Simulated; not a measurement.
# RhLiO2, a composed functional: a self-consistent calculation at fixed positions

Program: an electronic-structure code (development build), plane waves with its own PAW datasets. The cell is strained, with displaced atoms. It was generated, and needn't be a real material.

## Input

Lengths are in Å, energies in eV and positions fractional. Keys for the starting density, mixing and convergence are left out.

```yaml
crystal:
  lattice:
    - [3.066813, -0.008518, -0.000446]
    - [-1.540784, 2.649788, -0.013633]
    - [-1.536569, 0.860849, 4.842746]
  atoms:
    - { symbol: Rh, position: [0.011521, 0.02867, 0.998514], spin: 1.0 }
    - { symbol: Li, position: [0.495911, 0.496346, 0.510124] }
    - { symbol: O, position: [0.240144, 0.731421, 0.758117] }
    - { symbol: O, position: [0.74669, 0.264916, 0.246643] }
kpoints:
  mp_grid: { grid: [4, 4, 2], shift: [0, 0, 0] }
magnetization:
  spin_polarized: true
scf:
  occupations: { method: fermi_dirac }
hamiltonian:
  pseudopotentials: { kind: paw }
  xc: { exchange: pbe, correlation: pbe, exx: { coeff: 0.431 } }
basis:
  ecutwfc: 420
```

## Result

The hybrid ran on the mesh above. Its free energy and density were then corrected to a 7×7×4 mesh, by adding the change that a PBE run showed between the two meshes.

- Free energy: -7745.1423 eV per cell, -1936.2856 eV per atom (its zero depends on the PAW datasets)
- Valence electrons: 32
- k-points at the start of the run: 20
- Spin: collinear, with every site's spin moment under 0.01 μB

Electrons near each atom are the smooth valence density's integral over a sphere (radii in Å: Rh 1.40, Li 1.40, O 0.95). The spheres may overlap, only waves up to 11 Å⁻¹ are summed, and the values aren't ionic charges.

| Atom | Electrons |
|---|---|
| Rh 1 | 16.28 |
| Li 2 | 3.12 |
| O 3 | 5.72 |
| O 4 | 5.69 |

Long-wave Fourier components of the smooth valence density, as the integral over the cell of the density times exp(-iG·r), in electrons:

| h k l | d, Å | Re | Im |
|---|---|---|---|
| 0 0 1 | 4.847 | 11.9 | 0.26 |
| 1 -1 -1 | 2.614 | 7.98 | 0.82 |
| 0 1 0 | 2.607 | 6.59 | -1.70 |
| 1 0 0 | 2.602 | 7.72 | -0.70 |
| 1 -1 0 | 2.502 | 2.77 | 0.74 |
| 1 0 -1 | 2.492 | 2.77 | -1.02 |
| 0 1 1 | 2.478 | 2.65 | -1.56 |
| 0 0 2 | 2.424 | 2.76 | 0.18 |
| 0 1 -1 | 2.150 | 15.3 | -1.09 |
| 1 -1 -2 | 2.142 | 15.4 | 1.24 |
| 1 0 1 | 2.134 | 15.4 | -0.35 |
| 1 -1 1 | 1.968 | 4.35 | 0.84 |
| 1 0 -2 | 1.963 | 4.53 | -0.86 |
| 0 1 2 | 1.947 | 5.12 | -0.89 |

This state isn't known to be the ground state.
